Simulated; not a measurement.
# Zn8Sb8, r2SCAN: a self-consistent calculation at fixed positions

Program: an electronic-structure code (development build), plane waves with its own PAW datasets. The cell is a slab in vacuum. It was generated, and needn't be a real material.

## Input

Lengths are in Å, energies in eV and positions fractional. Keys for the starting density, mixing and convergence are left out.

```yaml
crystal:
  lattice:
    - [7.868174, 0.0, 0.0]
    - [0.014007, -7.461137, 0.0]
    - [0.0, 0.0, 15.449299]
  atoms:
    - { symbol: Zn, position: [0.872235, 0.117939, 0.225522] }
    - { symbol: Zn, position: [0.365768, 0.864097, 0.061449] }
    - { symbol: Zn, position: [0.119403, 0.369051, 0.020986] }
    - { symbol: Zn, position: [0.585976, 0.546438, 0.255512] }
    - { symbol: Zn, position: [0.133732, 0.900189, 0.247493] }
    - { symbol: Zn, position: [0.652891, 0.16294, 0.021258] }
    - { symbol: Zn, position: [0.855375, 0.604264, 0.068524] }
    - { symbol: Zn, position: [0.336667, 0.348894, 0.216673] }
    - { symbol: Sb, position: [0.152728, 0.060597, 0.072406] }
    - { symbol: Sb, position: [0.595821, 0.890282, 0.18379] }
    - { symbol: Sb, position: [0.894221, 0.351813, 0.297449] }
    - { symbol: Sb, position: [0.386236, 0.548776, 0.372287] }
    - { symbol: Sb, position: [0.880952, 0.856764, 0.390136] }
    - { symbol: Sb, position: [0.375128, 0.070925, 0.291636] }
    - { symbol: Sb, position: [0.121473, 0.579617, 0.183933] }
    - { symbol: Sb, position: [0.613322, 0.414762, 0.080347] }
kpoints:
  mp_grid: { grid: [3, 3, 1], shift: [0.0, 0.0, 0.0] }
magnetization:
  spin_polarized: false
scf:
  occupations: { method: fermi_dirac, width: 0.1227 }
  lower_state_search: "off"
hamiltonian:
  pseudopotentials: { kind: paw }
  xc: r2scan
basis:
  ecutwfc: 500
```

## Result

- Free energy: -78584.9331 eV per cell, -4911.5583 eV per atom (its zero depends on the PAW datasets)
- Energy extrapolated to zero smearing: -78584.6634 eV per cell
- Valence electrons: 216
- k-points at the start of the run: 5
- Spin: not polarised

Electrons near each atom are the smooth valence density's integral over a sphere (radii in Å: Zn 1.40, Sb 1.40). The spheres may overlap, only waves up to 11 Å⁻¹ are summed, and the values aren't ionic charges.

| Atom | Electrons |
|---|---|
| Zn 1 | 11.60 |
| Zn 2 | 11.33 |
| Zn 3 | 11.04 |
| Zn 4 | 11.33 |
| Zn 5 | 11.37 |
| Zn 6 | 11.34 |
| Zn 7 | 11.14 |
| Zn 8 | 11.47 |
| Sb 9 | 13.25 |
| Sb 10 | 13.12 |
| Sb 11 | 13.30 |
| Sb 12 | 12.99 |
| Sb 13 | 12.81 |
| Sb 14 | 13.24 |
| Sb 15 | 13.17 |
| Sb 16 | 13.43 |

Long-wave Fourier components of the smooth valence density, as its integral over the cell times exp(-iG·r), in electrons:

| h k l | d, Å | Re | Im |
|---|---|---|---|
| 0 0 1 | 15.449 | 57.2 | -148 |
| 1 0 0 | 7.868 | -2.03 | -6.98 |
| 0 0 2 | 7.725 | -30.1 | -30.8 |
| 0 1 0 | 7.461 | -4.11 | -8.29 |
| 1 0 1 | 7.011 | -9.20 | -0.38 |
| 1 0 -1 | 7.011 | 4.89 | -5.77 |
| 0 1 1 | 6.719 | -1.45 | -14.8 |
| 0 1 -1 | 6.719 | 0.63 | -19.3 |
| 1 0 2 | 5.512 | -0.55 | 9.58 |
| 1 0 -2 | 5.512 | 5.75 | 4.16 |
| 1 1 0 | 5.419 | 6.67 | -6.80 |
| 1 -1 0 | 5.409 | 2.62 | -5.56 |
| 0 1 2 | 5.367 | -5.32 | -2.71 |
| 0 1 -2 | 5.367 | 1.64 | -1.05 |

This state isn't known to be the ground state.
